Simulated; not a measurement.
# LaV2, revPBE: a self-consistent calculation at fixed positions

Program: an electronic-structure code (development build), plane waves with its own PAW datasets. The cell is a known structure type with other elements put in, at an estimated volume. It was generated, and needn't be a real material.

## Input

Lengths are in Å, energies in eV and positions fractional. Keys for the starting density, mixing and convergence are left out.

```yaml
crystal:
  lattice:
    - [0.0, 4.16465847, 0.0]
    - [4.16465847, 0.0, 0.0]
    - [2.08232924, 2.08232924, -4.90103171]
  atoms:
    - { symbol: La, position: [0.0, 0.0, 0.0] }
    - { symbol: V, position: [0.75, 0.25, 0.5], spin: 2, spin_axis: [1.0, 0.0, 0.0] }
    - { symbol: V, position: [0.25, 0.75, 0.5], spin: 2, spin_axis: [-0.5, 0.86602, 0.0] }
kpoints:
  mp_grid: { grid: [5, 5, 4], shift: [0.5, 0.5, 0.0] }
magnetization:
  noncollinear: true
  spin_orbit: false
scf:
  occupations: { method: fermi_dirac, width: 0.0258 }
hamiltonian:
  pseudopotentials: { kind: paw }
  xc: revpbe
basis:
  ecutwfc: 420
```

## Result

- Free energy: -12085.2490 eV per cell, -4028.4163 eV per atom (its zero depends on the PAW datasets)
- Energy extrapolated to zero smearing: -12085.2451 eV per cell
- Valence electrons: 37
- k-points at the start of the run: 33
- Spin: spinor wavefunctions
- Total spin moment of the cell: about (0.0, 0.0, 0.0) μB

Electrons near each atom are the smooth valence density's integral over a sphere (radii in Å: La 1.40, V 1.40). The spheres may overlap, only waves up to 11 Å⁻¹ are summed, and the values aren't ionic charges. The spin moments are the program's own, under a smooth weight round each atom that overlaps its neighbours', so an atom can show some of a neighbour's spin and they needn't add up to the total.

| Atom | Electrons | Spin moment (x, y, z), μB |
|---|---|---|
| La 1 | 8.27 | 0.00, 0.00, 0.00 |
| V 2 | 11.84 | 1.88, -1.08, 0.00 |
| V 3 | 11.84 | -1.88, 1.08, 0.00 |

Long-wave Fourier components of the smooth valence density, as its integral over the cell times exp(-iG·r), in electrons:

| h k l | d, Å | Re | Im |
|---|---|---|---|
| 0 0 1 | 4.901 | -14.4 | 0.00 |
| 0 1 0 | 3.833 | 5.61 | 0.00 |
| 0 1 1 | 3.833 | 5.61 | 0.00 |
| 1 0 0 | 3.833 | 5.61 | 0.00 |
| 1 0 1 | 3.833 | 5.61 | 0.00 |
| 1 -1 0 | 2.945 | -12.3 | 0.00 |
| 1 1 1 | 2.945 | -12.3 | 0.00 |
| 0 1 2 | 2.571 | 2.90 | 0.00 |
| 1 0 2 | 2.571 | 2.90 | 0.00 |
| 0 1 -1 | 2.571 | 2.90 | 0.00 |
| 1 0 -1 | 2.571 | 2.90 | 0.00 |
| 1 1 2 | 2.524 | 17.4 | 0.00 |
| 1 -1 1 | 2.524 | 17.4 | 0.00 |
| 1 -1 -1 | 2.524 | 17.4 | 0.00 |

This state isn't known to be the ground state.
